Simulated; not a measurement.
# Ho2O8V2, r2SCAN: a self-consistent calculation at fixed positions

Program: an electronic-structure code (development build), plane waves with its own PAW datasets. The cell is strained, with displaced atoms. It was generated, and needn't be a real material.

## Input

Lengths are in Å, energies in eV and positions fractional. Keys for the starting density, mixing and convergence are left out.

```yaml
crystal:
  lattice:
    - [-3.44360597, 3.39929733, 3.07107387]
    - [3.4196243, -3.46050492, 3.11312427]
    - [3.47335856, 3.49025752, -3.14021397]
  atoms:
    - { symbol: Ho, position: [0.99843666, 0.99452247, 0.99620045] }
    - { symbol: Ho, position: [0.74197706, 0.24871794, 0.49879529] }
    - { symbol: O, position: [0.53898008, 0.34599716, 0.18997482] }
    - { symbol: O, position: [0.09276839, 0.40171714, 0.30334205] }
    - { symbol: O, position: [0.16536264, 0.35428021, 0.81493241] }
    - { symbol: O, position: [0.09695113, 0.79318614, 0.69234552] }
    - { symbol: O, position: [0.20869983, 0.90110384, 0.31133296] }
    - { symbol: O, position: [0.64894783, 0.45197961, 0.80929022] }
    - { symbol: O, position: [0.59523465, 0.90706677, 0.69610144] }
    - { symbol: O, position: [0.65253218, 0.8456808, 0.19098564] }
    - { symbol: V, position: [0.50870084, 0.50603971, 0.00157718] }
    - { symbol: V, position: [0.25378375, 0.75494395, 0.50430335] }
kpoints:
  mp_grid: { grid: [4, 4, 4], shift: [0.0, 0.0, 0.5] }
magnetization:
  spin_polarized: false
scf:
  occupations: { method: gaussian, width: 0.1413 }
  lower_state_search: standard
hamiltonian:
  pseudopotentials: { kind: paw }
  xc: r2scan
basis:
  ecutwfc: 500
```

## Result

- Free energy: -33052.7084 eV per cell, -2754.3924 eV per atom (its zero depends on the PAW datasets)
- Energy extrapolated to zero smearing: -33052.5155 eV per cell
- Valence electrons: 116
- k-points at the start of the run: 32
- Spin: not polarised

Electrons near each atom are the smooth valence density's integral over a sphere (radii in Å: Ho 1.40, O 0.95, V 1.40). The spheres may overlap, only waves up to 11 Å⁻¹ are summed, and the values aren't ionic charges.

| Atom | Electrons |
|---|---|
| Ho 1 | 18.95 |
| Ho 2 | 18.93 |
| O 3 | 5.85 |
| O 4 | 5.83 |
| O 5 | 5.89 |
| O 6 | 5.87 |
| O 7 | 5.88 |
| O 8 | 5.92 |
| O 9 | 5.91 |
| O 10 | 5.90 |
| V 11 | 16.50 |
| V 12 | 16.21 |

Long-wave Fourier components of the smooth valence density, as the integral over the cell of the density times exp(-iG·r), in electrons:

| h k l | d, Å | Re | Im |
|---|---|---|---|
| 0 0 1 | 4.893 | 0.56 | 0.38 |
| 1 -1 0 | 4.852 | -0.12 | -1.60 |
| 0 1 -1 | 4.647 | 3.31 | 3.77 |
| 1 0 -1 | 4.620 | 3.97 | -3.09 |
| 0 1 0 | 4.585 | 4.38 | -3.23 |
| 1 0 0 | 4.556 | 2.44 | 4.32 |
| 1 -1 -1 | 3.446 | 51.7 | 0.48 |
| 1 -1 1 | 3.444 | 52.2 | 0.74 |
| 1 1 -1 | 3.092 | 0.45 | -0.82 |
| 0 1 -2 | 2.789 | -1.22 | 0.84 |
| 1 0 -2 | 2.784 | -1.13 | -1.03 |
| 1 -2 1 | 2.766 | -0.85 | -1.02 |
| 1 -2 0 | 2.753 | -0.59 | -0.28 |
| 2 -1 -1 | 2.749 | -2.02 | -1.08 |

This state isn't known to be the ground state. Spin polarisation was switched off, and a magnetic state may lie much lower.
